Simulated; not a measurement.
# As2Zr2Be2, r2SCAN: a self-consistent calculation at fixed positions

Program: an electronic-structure code (development build), plane waves with its own PAW datasets. The cell is a known structure type with other elements put in, at an estimated volume, with no exact symmetry. It was generated, and needn't be a real material.

## Input

Lengths are in Å, energies in eV and positions fractional. Keys for the starting density, mixing and convergence are left out.

```yaml
crystal:
  lattice:
    - [3.89959162, -0.01173589, -0.01689893]
    - [-0.01173589, 3.91231799, -0.02480773]
    - [-0.02803275, -0.04115151, 6.50628695]
  atoms:
    - { symbol: As, position: [0.995453, 0.499056, 0.775372] }
    - { symbol: As, position: [0.480981, 0.002754, 0.213106] }
    - { symbol: Zr, position: [0.978506, 0.506581, 0.358102] }
    - { symbol: Zr, position: [0.50024, 0.002872, 0.64061] }
    - { symbol: Be, position: [0.996956, 0.994474, 0.008525] }
    - { symbol: Be, position: [0.491262, 0.495433, 0.00281] }
kpoints:
  mp_grid: { grid: [5, 5, 3], shift: [0.5, 0.0, 0.0] }
magnetization:
  spin_polarized: false
scf:
  occupations: { method: fermi_dirac }
  lower_state_search: "off"
hamiltonian:
  pseudopotentials: { kind: paw }
  xc: r2scan
basis:
  ecutwfc: 500
```

## Result

- Free energy: -18308.2720 eV per cell, -3051.3787 eV per atom (its zero depends on the PAW datasets)
- Energy extrapolated to zero smearing: -18308.2165 eV per cell
- Valence electrons: 58
- k-points at the start of the run: 38
- Spin: not polarised

Electrons near each atom are the smooth valence density's integral over a sphere (radii in Å: As 1.40, Zr 1.40, Be 1.31). The spheres may overlap, only waves up to 11 Å⁻¹ are summed, and the values aren't ionic charges.

| Atom | Electrons |
|---|---|
| As 1 | 14.35 |
| As 2 | 14.39 |
| Zr 3 | 10.02 |
| Zr 4 | 9.99 |
| Be 5 | 1.87 |
| Be 6 | 1.86 |

Long-wave Fourier components of the smooth valence density, as its integral over the cell times exp(-iG·r), in electrons:

| h k l | d, Å | Re | Im |
|---|---|---|---|
| 0 0 1 | 6.506 | -4.47 | 0.03 |
| 0 1 0 | 3.912 | -0.01 | -0.08 |
| 1 0 0 | 3.899 | 0.02 | -0.03 |
| 0 1 -1 | 3.372 | 0.53 | 10.7 |
| 1 0 -1 | 3.357 | 0.20 | -11.6 |
| 0 1 1 | 3.334 | 0.92 | -11.0 |
| 1 0 1 | 3.332 | -1.53 | 9.90 |
| 0 0 2 | 3.253 | -20.6 | -1.54 |
| 1 -1 0 | 2.770 | -28.8 | -2.56 |
| 1 1 0 | 2.753 | -28.7 | -1.63 |
| 1 -1 1 | 2.551 | 1.45 | -0.02 |
| 1 1 -1 | 2.550 | 4.07 | 0.18 |
| 1 -1 -1 | 2.546 | 4.61 | 0.51 |
| 1 1 1 | 2.522 | 1.94 | -0.18 |

This state isn't known to be the ground state.
